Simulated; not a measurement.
# N3GeOC2AlH10, r2SCAN: a self-consistent calculation at fixed positions

Program: an electronic-structure code (development build), plane waves with its own PAW datasets. The system is an isolated atom, molecule or cluster in a periodic box.

## Input

Lengths are in Å, energies in eV and positions fractional. Keys for the starting density, mixing and convergence are left out.

```yaml
crystal:
  lattice:
    - [15.988513, 0.0, 0.0]
    - [0.0, 17.130374, 0.0]
    - [0.0, 0.0, 16.330165]
  atoms:
    - { symbol: "N", position: [0.425774169, 0.520793107, 0.513727149] }
    - { symbol: Ge, position: [0.482604508, 0.615804018, 0.541304176] }
    - { symbol: O, position: [0.59836231, 0.595012034, 0.546650339] }
    - { symbol: "N", position: [0.612528183, 0.538576492, 0.602663732] }
    - { symbol: C, position: [0.41009675, 0.52294188, 0.424918101] }
    - { symbol: "N", position: [0.460792647, 0.504197535, 0.37097933] }
    - { symbol: Al, position: [0.573223285, 0.466950152, 0.386730439] }
    - { symbol: C, position: [0.593387577, 0.380359174, 0.465839573] }
    - { symbol: H, position: [0.465956034, 0.476908223, 0.526520687] }
    - { symbol: H, position: [0.467339904, 0.674484365, 0.474229336] }
    - { symbol: H, position: [0.453867038, 0.645804559, 0.621553089] }
    - { symbol: H, position: [0.591757703, 0.555489769, 0.658533489] }
    - { symbol: H, position: [0.583100301, 0.488919688, 0.588207347] }
    - { symbol: H, position: [0.348763164, 0.543871389, 0.405874754] }
    - { symbol: H, position: [0.645708328, 0.501139675, 0.341466511] }
    - { symbol: H, position: [0.542393194, 0.377283355, 0.509461233] }
    - { symbol: H, position: [0.651236836, 0.390546808, 0.497258003] }
    - { symbol: H, position: [0.597473055, 0.325515635, 0.435177524] }
kpoints:
  mp_grid: { grid: [1, 1, 1], shift: [0.0, 0.0, 0.0] }
magnetization:
  spin_polarized: false
scf:
  occupations: { method: fixed }
  lower_state_search: "off"
hamiltonian:
  pseudopotentials: { kind: paw }
  xc: r2scan
basis:
  ecutwfc: 500
```

## Result

- Free energy: -7226.1752 eV per cell, -401.4542 eV per atom (its zero depends on the PAW datasets)
- Valence electrons: 56
- k-points at the start of the run: 1
- Spin: not polarised

Electrons near each atom are the smooth valence density's integral over a sphere (radii in Å: N 1.02, Ge 1.40, O 0.95, C 1.06, Al 1.40, H 0.66). The spheres may overlap, only waves up to 11 Å⁻¹ are summed, and the values aren't ionic charges.

| Atom | Electrons |
|---|---|
| N 1 | 5.31 |
| Ge 2 | 13.75 |
| O 3 | 5.89 |
| N 4 | 5.67 |
| C 5 | 4.96 |
| N 6 | 5.34 |
| Al 7 | 2.54 |
| C 8 | 4.52 |
| H 9 | 0.98 |
| H 10 | 0.71 |
| H 11 | 0.73 |
| H 12 | 0.99 |
| H 13 | 1.01 |
| H 14 | 0.88 |
| H 15 | 0.73 |
| H 16 | 0.88 |
| H 17 | 0.89 |
| H 18 | 0.89 |

Long-wave Fourier components of the smooth valence density, as its integral over the cell times exp(-iG·r), in electrons:

| h k l | d, Å | Re | Im |
|---|---|---|---|
| 0 1 0 | 17.130 | -47.2 | 11.7 |
| 0 0 1 | 16.330 | -49.0 | 0.80 |
| 1 0 0 | 15.989 | -48.5 | 5.04 |
| 0 1 1 | 11.820 | 35.5 | -10.4 |
| 0 1 -1 | 11.820 | 46.1 | -10.7 |
| 1 1 0 | 11.688 | 42.8 | -14.8 |
| 1 -1 0 | 11.688 | 38.5 | 7.40 |
| 1 0 1 | 11.425 | 39.6 | -4.86 |
| 1 0 -1 | 11.425 | 45.5 | -3.17 |
| 1 1 1 | 9.505 | -29.6 | 11.2 |
| 1 1 -1 | 9.505 | -45.2 | 14.6 |
| 1 -1 1 | 9.505 | -34.8 | -5.83 |
| 1 -1 -1 | 9.505 | -31.6 | -8.90 |
| 0 2 0 | 8.565 | 26.6 | -18.3 |

This state isn't known to be the ground state.
